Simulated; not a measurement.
# Sm2Cs2Cd2Y6, a composed functional: a self-consistent calculation at fixed positions

Program: an electronic-structure code (development build), plane waves with its own PAW datasets. The cell is a known structure type with other elements put in, at an estimated volume. It was generated, and needn't be a real material.

## Input

Lengths are in Å, energies in eV and positions fractional. Keys for the starting density, mixing and convergence are left out.

```yaml
crystal:
  lattice:
    - [4.293159, 0.0, 0.0]
    - [2.146579, -7.878014, 0.0]
    - [0.0, 0.0, -11.18448]
  atoms:
    - { symbol: Sm, position: [0.0, 0.0, 0.0] }
    - { symbol: Sm, position: [0.0, 0.0, 0.5] }
    - { symbol: Cs, position: [0.74249, 0.51502, 0.75] }
    - { symbol: Cs, position: [0.25751, 0.48498, 0.25] }
    - { symbol: Cd, position: [0.45927, 0.08146, 0.75] }
    - { symbol: Cd, position: [0.54073, 0.91854, 0.25] }
    - { symbol: "Y", position: [0.37827, 0.24346, 0.9512] }
    - { symbol: "Y", position: [0.62173, 0.75654, 0.4512] }
    - { symbol: "Y", position: [0.62173, 0.75654, 0.0488] }
    - { symbol: "Y", position: [0.37827, 0.24346, 0.5488] }
    - { symbol: "Y", position: [0.06034, 0.87932, 0.75] }
    - { symbol: "Y", position: [0.93966, 0.12068, 0.25] }
kpoints:
  mp_grid: { grid: [4, 3, 2], shift: [0.0, 0.5, 0.0] }
magnetization:
  spin_polarized: false
scf:
  occupations: { method: fermi_dirac }
  lower_state_search: "off"
hamiltonian:
  pseudopotentials: { kind: paw }
  xc: { exchange: { b88: 0.65, rpbe: 0.35 }, correlation: lyp }
basis:
  ecutwfc: 420
```

## Result

- Free energy: -67553.1336 eV per cell, -5629.4278 eV per atom (its zero depends on the PAW datasets)
- Energy extrapolated to zero smearing: -67552.5180 eV per cell
- Valence electrons: 156
- k-points at the start of the run: 14
- Spin: not polarised

Electrons near each atom are the smooth valence density's integral over a sphere (radii in Å: Sm 1.40, Cs 1.40, Cd 1.40, Y 1.40). The spheres may overlap, only waves up to 11 Å⁻¹ are summed, and the values aren't ionic charges.

| Atom | Electrons |
|---|---|
| Sm 1 | 14.15 |
| Sm 2 | 14.15 |
| Cs 3 | 6.73 |
| Cs 4 | 6.73 |
| Cd 5 | 19.25 |
| Cd 6 | 19.25 |
| Y 7 | 9.07 |
| Y 8 | 9.07 |
| Y 9 | 9.07 |
| Y 10 | 9.07 |
| Y 11 | 9.14 |
| Y 12 | 9.14 |

Long-wave Fourier components of the smooth valence density, as its integral over the cell times exp(-iG·r), in electrons:

| h k l | d, Å | Re | Im |
|---|---|---|---|
| 0 1 0 | 7.878 | 62.5 | 0.00 |
| 0 1 1 | 6.441 | 15.1 | 0.00 |
| 0 1 -1 | 6.441 | -15.1 | 0.00 |
| 0 0 2 | 5.592 | -10.7 | 0.00 |
| 0 1 2 | 4.560 | -4.68 | 0.00 |
| 0 1 -2 | 4.560 | -4.68 | 0.00 |
| 1 1 0 | 4.142 | -16.1 | 0.00 |
| 1 0 0 | 4.142 | -16.1 | 0.00 |
| 0 2 0 | 3.939 | 20.4 | 0.00 |
| 1 1 1 | 3.884 | -9.58 | 0.00 |
| 1 1 -1 | 3.884 | 9.58 | 0.00 |
| 1 0 1 | 3.884 | 9.58 | 0.00 |
| 1 0 -1 | 3.884 | -9.58 | 0.00 |
| 0 2 1 | 3.715 | 15.3 | 0.00 |

This state isn't known to be the ground state.
